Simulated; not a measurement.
# Ag3Bi3S5, PBE: a self-consistent calculation at fixed positions

Program: an electronic-structure code (development build), plane waves with its own PAW datasets. The cell is a crystal's, with a point defect. It was generated, and needn't be a real material.

## Input

Lengths are in Å, energies in eV and positions fractional. Keys for the starting density, mixing and convergence are left out.

```yaml
crystal:
  lattice:
    - [2.017676, 3.566269, 0.06785]
    - [-2.075923, 3.599898, 0.009123]
    - [0.27502, 0.208116, 20.162457]
  atoms:
    - { symbol: Ag, position: [0.014622, 0.998676, 0.996701] }
    - { symbol: Ag, position: [0.354565, 0.324812, 0.667428] }
    - { symbol: Ag, position: [0.612416, 0.683232, 0.327467] }
    - { symbol: Bi, position: [0.974858, 0.992086, 0.495632] }
    - { symbol: Bi, position: [0.330073, 0.369373, 0.161785] }
    - { symbol: Bi, position: [0.648682, 0.652464, 0.830794] }
    - { symbol: S, position: [0.015778, 0.961825, 0.757324] }
    - { symbol: S, position: [0.336278, 0.327289, 0.92666] }
    - { symbol: S, position: [0.659356, 0.684947, 0.07693] }
    - { symbol: S, position: [0.277253, 0.373925, 0.405287] }
    - { symbol: S, position: [0.71763, 0.632196, 0.594701] }
kpoints:
  mp_grid: { grid: [5, 5, 1], shift: [0.0, 0.5, 0.5] }
magnetization:
  spin_polarized: false
scf:
  occupations: { method: gaussian, width: 0.1897 }
  lower_state_search: "off"
hamiltonian:
  pseudopotentials: { kind: paw }
  xc: pbe
total_charge: -1
basis:
  ecutwfc: 420
```

## Result

- Free energy: -64463.1687 eV per cell, -5860.2881 eV per atom (its zero depends on the PAW datasets)
- Energy extrapolated to zero smearing: -64463.1208 eV per cell
- Valence electrons: 133
- k-points at the start of the run: 13
- Spin: not polarised

Electrons near each atom are the smooth valence density's integral over a sphere (radii in Å: Ag 1.40, Bi 1.40, S 1.32). The spheres may overlap, only waves up to 11 Å⁻¹ are summed, and the values aren't ionic charges.

| Atom | Electrons |
|---|---|
| Ag 1 | 17.90 |
| Ag 2 | 17.87 |
| Ag 3 | 17.83 |
| Bi 4 | 12.59 |
| Bi 5 | 12.62 |
| Bi 6 | 12.64 |
| S 7 | 5.25 |
| S 8 | 5.19 |
| S 9 | 5.18 |
| S 10 | 5.17 |
| S 11 | 5.18 |

Long-wave Fourier components of the smooth valence density, as its integral over the cell times exp(-iG·r), in electrons:

| h k l | d, Å | Re | Im |
|---|---|---|---|
| 0 0 1 | 20.153 | 1.88 | 5.79 |
| 0 0 2 | 10.076 | 4.21 | 0.59 |
| 0 0 3 | 6.718 | 16.6 | -5.10 |
| 0 0 4 | 5.038 | -3.20 | -0.05 |
| 0 0 5 | 4.031 | -0.23 | 3.88 |
| 1 1 0 | 3.582 | 3.00 | 0.52 |
| 0 1 0 | 3.579 | -4.71 | 2.68 |
| 1 1 1 | 3.540 | -0.68 | -0.95 |
| 0 1 -1 | 3.533 | -2.92 | -3.47 |
| 1 0 0 | 3.528 | -7.47 | -2.89 |
| 0 1 1 | 3.516 | 15.5 | 3.46 |
| 1 1 -1 | 3.514 | 15.0 | -4.09 |
| 1 0 1 | 3.496 | 11.2 | 2.15 |
| 1 0 -1 | 3.455 | 3.47 | -6.39 |

This state isn't known to be the ground state.
